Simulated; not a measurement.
# C8Sc6Rh2, a composed functional: a self-consistent calculation at fixed positions

Program: an electronic-structure code (development build), plane waves with its own PAW datasets. The cell is a slab in vacuum. It was generated, and needn't be a real material.

## Input

Lengths are in Å, energies in eV and positions fractional. Keys for the starting density, mixing and convergence are left out.

```yaml
crystal:
  lattice:
    - [5.555832, 0.0, 0.0]
    - [-0.57791, 12.027949, 0.0]
    - [0.0, 0.0, 18.90753818]
  atoms:
    - { symbol: C, position: [0.985269, 0.026942, 0.50268426] }
    - { symbol: C, position: [0.169117, 0.031396, 0.54662331] }
    - { symbol: C, position: [0.172901, 0.290251, 0.55044385] }
    - { symbol: C, position: [0.981662, 0.286268, 0.50273674] }
    - { symbol: Sc, position: [0.57112, 0.974869, 0.52029387] }
    - { symbol: Sc, position: [0.576327, 0.351, 0.52477168] }
    - { symbol: Sc, position: [0.792572, 0.65622, 0.45491839] }
    - { symbol: Sc, position: [0.250424, 0.154882, 0.44955615] }
    - { symbol: C, position: [0.487982, 0.788189, 0.50281508] }
    - { symbol: C, position: [0.675449, 0.786321, 0.54853397] }
    - { symbol: C, position: [0.695688, 0.529213, 0.54538243] }
    - { symbol: C, position: [0.485272, 0.532408, 0.50033411] }
    - { symbol: Rh, position: [0.747219, 0.159586, 0.45613498] }
    - { symbol: Rh, position: [0.283094, 0.654861, 0.45000346] }
    - { symbol: Sc, position: [0.077061, 0.842491, 0.52178386] }
    - { symbol: Sc, position: [0.077666, 0.474059, 0.52334593] }
kpoints:
  mp_grid: { grid: [3, 2, 1], shift: [0.5, 0.5, 0.0] }
magnetization:
  spin_polarized: false
scf:
  occupations: { method: gaussian, width: 0.1785 }
  lower_state_search: "off"
hamiltonian:
  pseudopotentials: { kind: paw }
  xc: { exchange: r2scan, correlation: pbe }
efield:
  axis: 3
  dipole_correction: true
basis:
  ecutwfc: 500
```

## Result

- Free energy: -27678.2765 eV per cell, -1729.8923 eV per atom (its zero depends on the PAW datasets)
- Energy extrapolated to zero smearing: -27678.1975 eV per cell
- Valence electrons: 132
- k-points at the start of the run: 3
- Spin: not polarised

Electrons near each atom are the smooth valence density's integral over a sphere (radii in Å: C 1.06, Sc 1.40, Rh 1.40). The spheres may overlap, only waves up to 11 Å⁻¹ are summed, and the values aren't ionic charges.

| Atom | Electrons |
|---|---|
| C 1 | 4.24 |
| C 2 | 4.14 |
| C 3 | 3.96 |
| C 4 | 4.08 |
| Sc 5 | 9.55 |
| Sc 6 | 9.56 |
| Sc 7 | 9.55 |
| Sc 8 | 9.50 |
| C 9 | 4.15 |
| C 10 | 4.05 |
| C 11 | 3.96 |
| C 12 | 4.01 |
| Rh 13 | 16.28 |
| Rh 14 | 16.32 |
| Sc 15 | 9.54 |
| Sc 16 | 9.60 |

Long-wave Fourier components of the smooth valence density, as its integral over the cell times exp(-iG·r), in electrons:

| h k l | d, Å | Re | Im |
|---|---|---|---|
| 0 0 1 | 18.907 | -126 | -5.17 |
| 0 1 0 | 12.028 | -0.84 | 0.13 |
| 0 1 1 | 10.149 | 1.11 | -0.19 |
| 0 1 -1 | 10.149 | 0.34 | -0.02 |
| 0 0 2 | 9.454 | 111 | 9.07 |
| 0 1 2 | 7.433 | -1.07 | 0.22 |
| 0 1 -2 | 7.433 | 0.25 | -0.13 |
| 0 0 3 | 6.303 | -88.6 | -10.9 |
| 0 2 0 | 6.014 | -7.13 | -20.6 |
| 0 2 1 | 5.731 | -9.86 | 25.3 |
| 0 2 -1 | 5.731 | 22.5 | 12.1 |
| 0 1 3 | 5.583 | 0.71 | -0.27 |
| 0 1 -3 | 5.583 | -0.79 | 0.33 |
| 1 0 0 | 5.549 | -0.64 | 0.14 |

This state isn't known to be the ground state.
